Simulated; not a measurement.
# Cl6MnRb2Sr, PBEsol +U: a self-consistent calculation at fixed positions

Program: an electronic-structure code (development build), plane waves with its own PAW datasets. The cell is a known structure type with other elements put in, then strained and with its atoms displaced. It was generated, and needn't be a real material.

## Input

Lengths are in Å, energies in eV and positions fractional. Keys for the starting density, mixing and convergence are left out.

```yaml
crystal:
  lattice:
    - [0.010348, 6.870307, 0.022752]
    - [6.907505, 0.010348, -0.013472]
    - [3.468789, 3.423672, -5.051793]
  atoms:
    - { symbol: Cl, position: [0.232645, 0.227246, 0.542339] }
    - { symbol: Cl, position: [0.770099, 0.763147, 0.463498] }
    - { symbol: Mn, position: [0.992209, 0.995871, 0.01029] }
    - { symbol: Rb, position: [0.740851, 0.25236, 0.506976] }
    - { symbol: Rb, position: [0.245124, 0.75533, 0.499178] }
    - { symbol: Cl, position: [0.216114, 0.215489, 0.013795] }
    - { symbol: Cl, position: [0.219971, 0.784736, 0.002712] }
    - { symbol: Cl, position: [0.778727, 0.78524, 0.996597] }
    - { symbol: Cl, position: [0.778268, 0.220792, 0.994102] }
    - { symbol: Sr, position: [0.497063, 0.494171, 0.007486] }
  symmetry: { detect: false, time_reversal: true }
kpoints:
  mp_grid: { grid: [3, 3, 4], shift: [0.0, 0.0, 0.0] }
magnetization:
  spin_polarized: true
scf:
  occupations: { method: tetrahedron }
  lower_state_search: "off"
hamiltonian:
  pseudopotentials: { kind: paw }
  xc: pbesol
  hubbard:
    projectors: all-electron-ortho-atomic
    sites: [{ species: Mn, l: d, u_eff: 1.62 }]
total_charge: -1
basis:
  ecutwfc: 420
```

## Result

- Free energy: -20166.4596 eV per cell, -2016.6460 eV per atom (its zero depends on the PAW datasets)
- Valence electrons: 86
- k-points at the start of the run: 19
- Spin: collinear, with every site's spin moment under 0.01 μB

Electrons near each atom are the smooth valence density's integral over a sphere (radii in Å: Cl 1.28, Mn 1.40, Rb 1.40, Sr 1.40). The spheres may overlap, only waves up to 11 Å⁻¹ are summed, and the values aren't ionic charges.

| Atom | Electrons |
|---|---|
| Cl 1 | 6.31 |
| Cl 2 | 6.33 |
| Mn 3 | 15.66 |
| Rb 4 | 7.47 |
| Rb 5 | 7.47 |
| Cl 6 | 6.39 |
| Cl 7 | 6.41 |
| Cl 8 | 6.41 |
| Cl 9 | 6.42 |
| Sr 10 | 8.21 |

Eigenvalues of the Hubbard occupation matrices (spin up; spin down):

- Mn 3 3d: 0.17 0.23 0.91 0.92 0.92; 0.17 0.23 0.91 0.92 0.92

Long-wave Fourier components of the smooth valence density, as its integral over the cell times exp(-iG·r), in electrons:

| h k l | d, Å | Re | Im |
|---|---|---|---|
| 0 1 1 | 5.714 | 12.1 | -0.52 |
| 1 0 0 | 5.700 | 11.3 | 0.55 |
| 0 1 0 | 5.694 | 12.0 | 0.07 |
| 1 0 1 | 5.665 | 10.5 | -0.04 |
| 0 0 1 | 5.056 | 18.7 | -0.99 |
| 1 1 1 | 4.878 | 18.8 | 0.39 |
| 1 -1 0 | 4.864 | 18.9 | -1.16 |
| 1 -1 -1 | 3.518 | 19.1 | 2.55 |
| 1 1 0 | 3.514 | 19.1 | 0.98 |
| 1 1 2 | 3.507 | 18.8 | -0.41 |
| 1 -1 1 | 3.492 | 18.9 | -0.27 |
| 0 2 1 | 3.454 | 19.3 | 0.18 |
| 2 0 1 | 3.435 | 18.8 | 0.53 |
| 1 0 -1 | 3.034 | 6.89 | 0.98 |

This state isn't known to be the ground state.
